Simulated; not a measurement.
# Ga2I6, r2SCAN: a self-consistent calculation at fixed positions

Program: an electronic-structure code (development build), plane waves with its own PAW datasets. The cell is a known structure type with other elements put in, at an estimated volume. It was generated, and needn't be a real material.

## Input

Lengths are in Å, energies in eV and positions fractional. Keys for the starting density, mixing and convergence are left out.

```yaml
crystal:
  lattice:
    - [0.0, 4.314823, 0.0]
    - [6.984171, -2.157411, 0.0]
    - [0.0, 0.0, -9.974538]
  atoms:
    - { symbol: Ga, position: [0.2562, 0.5124, 0.75] }
    - { symbol: Ga, position: [0.7438, 0.4876, 0.25] }
    - { symbol: I, position: [0.9211, 0.8422, 0.75] }
    - { symbol: I, position: [0.0789, 0.1578, 0.25] }
    - { symbol: I, position: [0.3557, 0.7114, 0.0661] }
    - { symbol: I, position: [0.6443, 0.2886, 0.5661] }
    - { symbol: I, position: [0.3557, 0.7114, 0.4339] }
    - { symbol: I, position: [0.6443, 0.2886, 0.9339] }
kpoints:
  mp_grid: { grid: [5, 3, 2], shift: [0.5, 0.5, 0.5] }
magnetization:
  spin_polarized: false
scf:
  occupations: { method: fermi_dirac }
  lower_state_search: "off"
hamiltonian:
  pseudopotentials: { kind: paw }
  xc: r2scan
basis:
  ecutwfc: 500
```

## Result

- Free energy: -52748.4564 eV per cell, -6593.5571 eV per atom (its zero depends on the PAW datasets)
- Energy extrapolated to zero smearing: -52748.2903 eV per cell
- Valence electrons: 128
- k-points at the start of the run: 8
- Spin: not polarised

Electrons near each atom are the smooth valence density's integral over a sphere (radii in Å: Ga 1.40, I 1.40). The spheres may overlap, only waves up to 11 Å⁻¹ are summed, and the values aren't ionic charges.

| Atom | Electrons |
|---|---|
| Ga 1 | 11.42 |
| Ga 2 | 11.42 |
| I 3 | 14.96 |
| I 4 | 14.96 |
| I 5 | 14.98 |
| I 6 | 14.98 |
| I 7 | 14.98 |
| I 8 | 14.98 |

Long-wave Fourier components of the smooth valence density, as its integral over the cell times exp(-iG·r), in electrons:

| h k l | d, Å | Re | Im |
|---|---|---|---|
| 0 1 0 | 6.984 | -21.5 | 0.00 |
| 0 1 1 | 5.721 | -3.29 | 0.00 |
| 0 1 -1 | 5.721 | 3.29 | 0.00 |
| 0 0 2 | 4.987 | -12.2 | 0.00 |
| 1 0 0 | 4.123 | -9.70 | 0.00 |
| 1 -1 0 | 4.123 | -9.69 | 0.00 |
| 0 1 2 | 4.059 | -1.29 | 0.00 |
| 0 1 -2 | 4.059 | -1.29 | 0.00 |
| 1 0 1 | 3.810 | -6.81 | 0.00 |
| 1 0 -1 | 3.810 | 6.81 | 0.00 |
| 1 -1 1 | 3.810 | 6.81 | 0.00 |
| 1 -1 -1 | 3.810 | -6.81 | 0.00 |
| 0 2 0 | 3.492 | -30.1 | 0.00 |
| 0 2 1 | 3.296 | -25.2 | 0.00 |

This state isn't known to be the ground state.
